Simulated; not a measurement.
# Cu4O6Ag4, PBE +U: a self-consistent calculation at fixed positions

Program: an electronic-structure code (development build), plane waves with its own PAW datasets. The cell matches entry 1509785 of the Crystallography Open Database, at 0.979 times its volume per atom.

## Input

Lengths are in Å, energies in eV and positions fractional. Keys for the starting density, mixing and convergence are left out.

```yaml
crystal:
  lattice:
    - [-2.92197136, 2.92197136, 5.30549018]
    - [2.92197136, -2.92197136, 5.30549018]
    - [2.92197136, 2.92197136, -5.30549018]
  atoms:
    - { symbol: Cu, position: [0.5, 0.5, 0.0], spin: 1.0 }
    - { symbol: Cu, position: [0.5, 0.0, 0.0], spin: 1.0 }
    - { symbol: Cu, position: [0.0, 0.5, 0.5], spin: -1.0 }
    - { symbol: Cu, position: [0.5, 0.5, 0.5], spin: -1.0 }
    - { symbol: O, position: [0.394, 0.144, 0.25], spin: 0.0 }
    - { symbol: O, position: [0.144, 0.394, 0.75], spin: 0.0 }
    - { symbol: O, position: [0.606, 0.856, 0.75], spin: 0.0 }
    - { symbol: O, position: [0.856, 0.606, 0.25], spin: 0.0 }
    - { symbol: Ag, position: [0.0, 0.0, 0.0], spin: 0.0 }
    - { symbol: Ag, position: [0.0, 0.5, 0.0], spin: 0.0 }
    - { symbol: Ag, position: [0.5, 0.0, 0.5], spin: 0.0 }
    - { symbol: Ag, position: [0.0, 0.0, 0.5], spin: 0.0 }
    - { symbol: O, position: [0.625, 0.375, 0.25], spin: 0.0 }
    - { symbol: O, position: [0.375, 0.625, 0.75], spin: 0.0 }
kpoints:
  mp_grid: { grid: [4, 4, 4], shift: [0.5, 0.5, 0.5] }
magnetization:
  spin_polarized: true
scf:
  occupations: { method: fermi_dirac, width: 0.1256 }
hamiltonian:
  pseudopotentials: { kind: paw }
  xc: pbe
  hubbard:
    projectors: all-electron-ortho-atomic
    sites: [{ species: Cu, l: d, u: 3.3, j: 0.76 }]
basis:
  ecutwfc: 420
```

## Result

- Free energy: -60255.0643 eV per cell, -4303.9332 eV per atom (its zero depends on the PAW datasets)
- Energy extrapolated to zero smearing: -60255.0248 eV per cell
- Valence electrons: 188
- k-points at the start of the run: 32 (the crystal's symmetry wasn't imposed)
- Spin: collinear
- Total spin moment of the cell: about 0.0 μB

Electrons near each atom are the smooth valence density's integral over a sphere (radii in Å: Cu 1.40, O 0.95, Ag 1.40). The spheres may overlap, only waves up to 11 Å⁻¹ are summed, and the values aren't ionic charges. The spin moments are the program's own, from other spheres that don't overlap.

| Atom | Electrons | Spin moment, μB |
|---|---|---|
| Cu 1 | 19.41 | 0.51 |
| Cu 2 | 19.41 | 0.51 |
| Cu 3 | 19.41 | -0.51 |
| Cu 4 | 19.41 | -0.51 |
| O 5 | 5.70 | 0.00 |
| O 6 | 5.70 | 0.00 |
| O 7 | 5.70 | 0.00 |
| O 8 | 5.70 | 0.00 |
| Ag 9 | 18.08 | 0.00 |
| Ag 10 | 18.08 | 0.00 |
| Ag 11 | 18.08 | 0.00 |
| Ag 12 | 18.08 | 0.00 |
| O 13 | 5.64 | 0.00 |
| O 14 | 5.64 | 0.00 |

Long-wave Fourier components of the smooth valence density, as its integral over the cell times exp(-iG·r), in electrons:

| h k l | d, Å | Re | Im |
|---|---|---|---|
| 0 1 0 | 5.119 | -11.1 | 0.00 |
| 0 1 -1 | 5.119 | 11.1 | 0.00 |
| 1 0 0 | 5.119 | -11.1 | 0.00 |
| 1 0 -1 | 5.119 | -11.1 | 0.00 |
| 0 2 -1 | 3.260 | 8.66 | 0.00 |
| 1 1 0 | 3.260 | -8.66 | 0.00 |
| 1 1 -2 | 3.260 | 8.66 | 0.00 |
| 2 0 -1 | 3.260 | -8.66 | 0.00 |
| 1 2 -2 | 3.026 | -1.83 | 0.00 |
| 1 2 -1 | 3.026 | -1.83 | 0.00 |
| 2 1 -2 | 3.026 | -1.83 | 0.00 |
| 2 1 -1 | 3.026 | 1.83 | 0.00 |
| 1 -1 1 | 2.922 | -26.0 | 0.00 |
| 1 -1 -1 | 2.922 | 26.0 | 0.00 |

This state isn't known to be the ground state.
